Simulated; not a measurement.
# F5BaPb, PBE: a self-consistent calculation at fixed positions

Program: an electronic-structure code (development build), plane waves with its own PAW datasets. The cell is a crystal's, with a point defect. It was generated, and needn't be a real material.

## Input

Lengths are in Å, energies in eV and positions fractional. Keys for the starting density, mixing and convergence are left out.

```yaml
crystal:
  lattice:
    - [5.082858, 0.015, 0.002818]
    - [-0.589579, 5.060881, -0.015865]
    - [-0.60371, -0.700509, 5.032546]
  atoms:
    - { symbol: F, position: [0.241036, 0.25518, 0.83091] }
    - { symbol: F, position: [0.858193, 0.272031, 0.259859] }
    - { symbol: F, position: [0.258869, 0.887795, 0.265988] }
    - { symbol: F, position: [0.743824, 0.731552, 0.108878] }
    - { symbol: F, position: [0.123369, 0.733657, 0.722703] }
    - { symbol: Ba, position: [0.499615, 0.524589, 0.496785] }
    - { symbol: Pb, position: [0.994675, 0.965602, 0.013862] }
kpoints:
  mp_grid: { grid: [4, 4, 4], shift: [0.5, 0.5, 0.5] }
magnetization:
  spin_polarized: false
scf:
  occupations: { method: fermi_dirac }
  lower_state_search: "off"
hamiltonian:
  pseudopotentials: { kind: paw }
  xc: pbe
total_charge: -1
basis:
  ecutwfc: 420
```

## Result

- Free energy: -21892.7406 eV per cell, -3127.5344 eV per atom (its zero depends on the PAW datasets)
- Energy extrapolated to zero smearing: -21892.7405 eV per cell
- Valence electrons: 60
- k-points at the start of the run: 32
- Spin: not polarised

Electrons near each atom are the smooth valence density's integral over a sphere (radii in Å: F 0.96, Ba 1.40, Pb 1.40). The spheres may overlap, only waves up to 11 Å⁻¹ are summed, and the values aren't ionic charges.

| Atom | Electrons |
|---|---|
| F 1 | 6.72 |
| F 2 | 6.74 |
| F 3 | 6.84 |
| F 4 | 6.90 |
| F 5 | 6.79 |
| Ba 6 | 7.37 |
| Pb 7 | 13.18 |

Long-wave Fourier components of the smooth valence density, as its integral over the cell times exp(-iG·r), in electrons:

| h k l | d, Å | Re | Im |
|---|---|---|---|
| 0 0 1 | 5.031 | 10.4 | -5.84 |
| 0 1 0 | 5.012 | 6.64 | 7.33 |
| 1 0 0 | 5.005 | 12.9 | -5.59 |
| 0 1 -1 | 3.830 | 11.6 | 6.43 |
| 1 0 -1 | 3.812 | 0.76 | 2.53 |
| 1 -1 0 | 3.796 | 11.8 | -5.79 |
| 1 1 0 | 3.333 | 11.6 | -3.91 |
| 1 0 1 | 3.332 | 22.9 | 3.68 |
| 0 1 1 | 3.325 | 12.4 | -2.73 |
| 1 1 -1 | 3.046 | 8.87 | 7.48 |
| 1 -1 1 | 3.037 | 13.8 | 4.05 |
| 1 -1 -1 | 3.023 | 10.9 | -6.14 |
| 1 1 1 | 2.571 | -15.6 | -3.90 |
| 0 0 2 | 2.515 | -7.62 | -1.56 |

This state isn't known to be the ground state.
